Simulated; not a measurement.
# F6CdTiO6Ba2MoMn, a composed functional: a self-consistent calculation at fixed positions

Program: an electronic-structure code (development build), plane waves with its own PAW datasets. The cell is a stack of two films. It was generated, and needn't be a real material.

## Input

Lengths are in Å, energies in eV and positions fractional. Keys for the starting density, mixing and convergence are left out.

```yaml
crystal:
  lattice:
    - [5.602711, 0.040695, 0.017525]
    - [-2.836596, -4.880905, -0.030472]
    - [0.031911, 0.045645, 10.179592]
  atoms:
    - { symbol: F, position: [0.080422, 0.840894, 0.134932] }
    - { symbol: F, position: [0.348704, 0.505759, 0.138319] }
    - { symbol: F, position: [0.742754, 0.243816, 0.13418] }
    - { symbol: F, position: [0.363772, 0.885294, 0.387125] }
    - { symbol: F, position: [0.107799, 0.228033, 0.390231] }
    - { symbol: F, position: [0.710232, 0.48634, 0.38674] }
    - { symbol: Cd, position: [0.055508, 0.531176, 0.043351] }
    - { symbol: Ti, position: [0.721218, 0.868808, 0.262672] }
    - { symbol: O, position: [0.073767, 0.345148, 0.657123] }
    - { symbol: O, position: [0.922084, 0.500426, 0.892761] }
    - { symbol: O, position: [0.390344, 0.971244, 0.895622] }
    - { symbol: O, position: [0.550912, 0.807565, 0.651546] }
    - { symbol: O, position: [0.083141, 0.820279, 0.657338] }
    - { symbol: O, position: [0.394537, 0.497171, 0.894103] }
    - { symbol: Ba, position: [0.576846, 0.329945, 0.651333] }
    - { symbol: Ba, position: [0.904189, 0.985135, 0.895183] }
    - { symbol: Mo, position: [0.23733, 0.657451, 0.776572] }
    - { symbol: Mn, position: [0.898935, 0.989532, 0.520934] }
kpoints:
  mp_grid: { grid: [4, 4, 2], shift: [0.5, 0.5, 0.5] }
magnetization:
  spin_polarized: false
scf:
  occupations: { method: fermi_dirac, width: 0.0252 }
  lower_state_search: "off"
hamiltonian:
  pseudopotentials: { kind: paw }
  xc: { exchange: r2scan, correlation: pbe }
basis:
  ecutwfc: 500
```

## Result

- Free energy: -39840.6875 eV per cell, -2213.3715 eV per atom (its zero depends on the PAW datasets)
- Energy extrapolated to zero smearing: -39840.6799 eV per cell
- Valence electrons: 159
- k-points at the start of the run: 16
- Spin: not polarised

Electrons near each atom are the smooth valence density's integral over a sphere (radii in Å: F 0.96, Cd 1.40, Ti 1.40, O 0.95, Ba 1.40, Mo 1.40, Mn 1.40). The spheres may overlap, only waves up to 11 Å⁻¹ are summed, and the values aren't ionic charges.

| Atom | Electrons |
|---|---|
| F 1 | 6.77 |
| F 2 | 6.73 |
| F 3 | 6.75 |
| F 4 | 6.59 |
| F 5 | 6.69 |
| F 6 | 6.62 |
| Cd 7 | 20.26 |
| Ti 8 | 9.99 |
| O 9 | 5.70 |
| O 10 | 6.03 |
| O 11 | 5.65 |
| O 12 | 5.68 |
| O 13 | 5.67 |
| O 14 | 5.66 |
| Ba 15 | 7.36 |
| Ba 16 | 7.38 |
| Mo 17 | 13.46 |
| Mn 18 | 14.28 |

Long-wave Fourier components of the smooth valence density, as its integral over the cell times exp(-iG·r), in electrons:

| h k l | d, Å | Re | Im |
|---|---|---|---|
| 0 0 1 | 10.179 | 9.19 | 7.70 |
| 0 0 2 | 5.090 | 5.20 | -6.07 |
| 1 -1 0 | 4.884 | -14.1 | 17.9 |
| 0 1 0 | 4.860 | -8.15 | 17.7 |
| 1 0 0 | 4.824 | 25.8 | -5.84 |
| 1 -1 1 | 4.421 | -28.9 | -8.81 |
| 0 1 -1 | 4.401 | -24.2 | 9.50 |
| 1 -1 -1 | 4.387 | -27.1 | 5.26 |
| 0 1 1 | 4.371 | -33.0 | 1.21 |
| 1 0 1 | 4.361 | 22.2 | -15.0 |
| 1 0 -1 | 4.357 | -5.71 | -13.8 |
| 1 -1 2 | 3.542 | 1.45 | 2.62 |
| 0 1 -2 | 3.531 | -1.24 | -15.8 |
| 1 -1 -2 | 3.507 | -2.61 | -7.80 |

This state isn't known to be the ground state.
